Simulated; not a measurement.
# C2PtRb2, PBE: a self-consistent calculation at fixed positions

Program: an electronic-structure code (development build), plane waves with its own PAW datasets. The cell is strained, with displaced atoms. It was generated, and needn't be a real material.

## Input

Lengths are in Å, energies in eV and positions fractional. Keys for the starting density, mixing and convergence are left out.

```yaml
crystal:
  lattice:
    - [5.193801, 0.197824, 0.065487]
    - [-2.425579, 4.382895, -0.040977]
    - [0.063727, -0.009252, 4.971356]
  atoms:
    - { symbol: C, position: [0.995748, 0.994099, 0.378057] }
    - { symbol: C, position: [0.991215, 0.017408, 0.618214] }
    - { symbol: Pt, position: [0.00519, 0.997692, 0.00582] }
    - { symbol: Rb, position: [0.322568, 0.649438, 0.288854] }
    - { symbol: Rb, position: [0.674943, 0.328407, 0.706496] }
kpoints:
  mp_grid: { grid: [4, 4, 4], shift: [0.5, 0.0, 0.0] }
magnetization:
  spin_polarized: false
scf:
  occupations: { method: fermi_dirac }
  lower_state_search: "off"
hamiltonian:
  pseudopotentials: { kind: paw }
  xc: pbe
basis:
  ecutwfc: 420
```

## Result

- Free energy: -19559.0945 eV per cell, -3911.8189 eV per atom (its zero depends on the PAW datasets)
- Energy extrapolated to zero smearing: -19559.0939 eV per cell
- Valence electrons: 44
- k-points at the start of the run: 32
- Spin: not polarised

Electrons near each atom are the smooth valence density's integral over a sphere (radii in Å: C 1.06, Pt 1.40, Rb 1.40). The spheres may overlap, only waves up to 11 Å⁻¹ are summed, and the values aren't ionic charges.

| Atom | Electrons |
|---|---|
| C 1 | 4.70 |
| C 2 | 4.60 |
| Pt 3 | 17.54 |
| Rb 4 | 7.51 |
| Rb 5 | 7.51 |

Long-wave Fourier components of the smooth valence density, as its integral over the cell times exp(-iG·r), in electrons:

| h k l | d, Å | Re | Im |
|---|---|---|---|
| 0 0 1 | 4.970 | 6.73 | -0.65 |
| 1 0 0 | 4.639 | 15.6 | -0.25 |
| 0 1 0 | 4.472 | 14.3 | -0.47 |
| 1 -1 0 | 4.342 | 14.3 | 0.20 |
| 1 0 1 | 3.426 | 0.81 | -1.22 |
| 1 0 -1 | 3.358 | 17.5 | -0.13 |
| 0 1 -1 | 3.333 | 1.32 | 0.46 |
| 0 1 1 | 3.316 | 17.3 | 0.57 |
| 1 -1 1 | 3.309 | 16.7 | -1.78 |
| 1 -1 -1 | 3.232 | 1.81 | 0.13 |
| 1 1 0 | 2.674 | 20.6 | 0.38 |
| 2 -1 0 | 2.591 | 19.7 | -0.63 |
| 1 -2 0 | 2.503 | 18.7 | -0.94 |
| 0 0 2 | 2.485 | 3.81 | -0.85 |

This state isn't known to be the ground state.
